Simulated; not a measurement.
# Lu2Sb2Ag2, a composed functional: a self-consistent calculation at fixed positions

Program: an electronic-structure code (development build), plane waves with its own PAW datasets. The cell is a known structure type with other elements put in, then strained and with its atoms displaced. It was generated, and needn't be a real material.

## Input

Lengths are in Å, energies in eV and positions fractional. Keys for the starting density, mixing and convergence are left out.

```yaml
crystal:
  lattice:
    - [2.179239, 3.973396, 0.066855]
    - [-2.366456, 4.081486, 0.032934]
    - [0.056847, 0.096553, 7.951349]
  atoms:
    - { symbol: Lu, position: [0.002723, 0.992218, 0.994467] }
    - { symbol: Lu, position: [0.977596, 0.020678, 0.506551] }
    - { symbol: Sb, position: [0.34818, 0.32788, 0.29101] }
    - { symbol: Sb, position: [0.293034, 0.343621, 0.711082] }
    - { symbol: Ag, position: [0.669836, 0.678006, 0.22171] }
    - { symbol: Ag, position: [0.680729, 0.675825, 0.778311] }
kpoints:
  mp_grid: { grid: [3, 3, 1], shift: [0, 0, 0] }
magnetization:
  spin_polarized: false
scf:
  occupations: { method: fermi_dirac }
hamiltonian:
  pseudopotentials: { kind: paw }
  xc:
    exchange: pbe
    correlation: pbe
    exx: { coeff: 0.225, omega: 0.254 }
basis:
  ecutwfc: 420
```

## Result

The hybrid ran on the mesh above. Its free energy and density were then corrected to a 5×5×3 mesh, by adding the change that a PBE run showed between the two meshes.

- Free energy: -57630.1826 eV per cell, -9605.0304 eV per atom (its zero depends on the PAW datasets)
- Valence electrons: 118
- k-points at the start of the run: 5
- Spin: not polarised

Electrons near each atom are the smooth valence density's integral over a sphere (radii in Å: Lu 1.40, Sb 1.40, Ag 1.40). The spheres may overlap, only waves up to 11 Å⁻¹ are summed, and the values aren't ionic charges.

| Atom | Electrons |
|---|---|
| Lu 1 | 22.63 |
| Lu 2 | 22.76 |
| Sb 3 | 13.27 |
| Sb 4 | 13.35 |
| Ag 5 | 18.21 |
| Ag 6 | 18.30 |

Long-wave Fourier components of the smooth valence density, as its integral over the cell times exp(-iG·r), in electrons:

| h k l | d, Å | Re | Im |
|---|---|---|---|
| 0 0 1 | 7.949 | -0.49 | 1.80 |
| 0 1 0 | 4.038 | 14.7 | 6.51 |
| 1 1 0 | 4.023 | 9.32 | -5.08 |
| 0 0 2 | 3.974 | -7.68 | 0.00 |
| 1 0 0 | 3.877 | 16.1 | 9.63 |
| 1 1 1 | 3.626 | 0.56 | -9.14 |
| 0 1 -1 | 3.602 | 0.76 | 11.9 |
| 0 1 1 | 3.598 | 0.12 | 12.7 |
| 1 1 -1 | 3.554 | -1.15 | -6.58 |
| 1 0 1 | 3.520 | 1.00 | 11.2 |
| 1 0 -1 | 3.451 | -0.95 | 0.63 |
| 1 1 2 | 2.864 | 54.2 | 6.99 |
| 0 1 -2 | 2.834 | 50.2 | -8.94 |
| 0 1 2 | 2.831 | 50.5 | -8.95 |

This state isn't known to be the ground state.
